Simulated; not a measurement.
# IAs2, PBE: a self-consistent calculation at fixed positions

Program: an electronic-structure code (development build), plane waves with its own PAW datasets. The cell is a known structure type with other elements put in, then strained and with its atoms displaced. It was generated, and needn't be a real material.

## Input

Lengths are in Å, energies in eV and positions fractional. Keys for the starting density, mixing and convergence are left out.

```yaml
crystal:
  lattice:
    - [4.145308, 0.036307, 0.030469]
    - [-2.041211, 3.600674, 0.006368]
    - [-2.014364, 1.227262, 6.472433]
  atoms:
    - { symbol: I, position: [0.956256, 0.050746, 0.953734] }
    - { symbol: As, position: [0.203099, 0.713271, 0.752571] }
    - { symbol: As, position: [0.862919, 0.333084, 0.216997] }
kpoints:
  mp_grid: { grid: [5, 5, 3], shift: [0.0, 0.5, 0.5] }
magnetization:
  spin_polarized: false
scf:
  occupations: { method: fermi_dirac }
  lower_state_search: "off"
hamiltonian:
  pseudopotentials: { kind: paw }
  xc: pbe
basis:
  ecutwfc: 420
```

## Result

- Free energy: -17221.2849 eV per cell, -5740.4283 eV per atom (its zero depends on the PAW datasets)
- Energy extrapolated to zero smearing: -17221.2287 eV per cell
- Valence electrons: 47
- k-points at the start of the run: 38
- Spin: not polarised

Electrons near each atom are the smooth valence density's integral over a sphere (radii in Å: I 1.40, As 1.40). The spheres may overlap, only waves up to 11 Å⁻¹ are summed, and the values aren't ionic charges.

| Atom | Electrons |
|---|---|
| I 1 | 15.09 |
| As 2 | 13.89 |
| As 3 | 13.72 |

Long-wave Fourier components of the smooth valence density, as its integral over the cell times exp(-iG·r), in electrons:

| h k l | d, Å | Re | Im |
|---|---|---|---|
| 0 0 1 | 6.480 | 17.1 | 4.50 |
| 1 0 0 | 3.574 | 21.4 | 0.82 |
| 0 1 0 | 3.550 | 2.74 | -2.32 |
| 1 -1 -1 | 3.507 | 5.63 | 4.12 |
| 0 1 1 | 3.404 | -9.80 | 0.69 |
| 1 0 -1 | 3.375 | -5.75 | 5.04 |
| 1 -1 0 | 3.358 | -12.1 | 7.45 |
| 0 0 2 | 3.240 | -11.1 | 1.98 |
| 1 0 1 | 2.931 | 26.3 | 3.30 |
| 0 1 -1 | 2.886 | 24.6 | -9.64 |
| 1 -1 -2 | 2.868 | 27.3 | -4.47 |
| 0 1 2 | 2.664 | 11.4 | 2.46 |
| 1 -1 1 | 2.638 | 5.83 | 6.83 |
| 1 0 -2 | 2.626 | -2.69 | 2.03 |

This state isn't known to be the ground state.
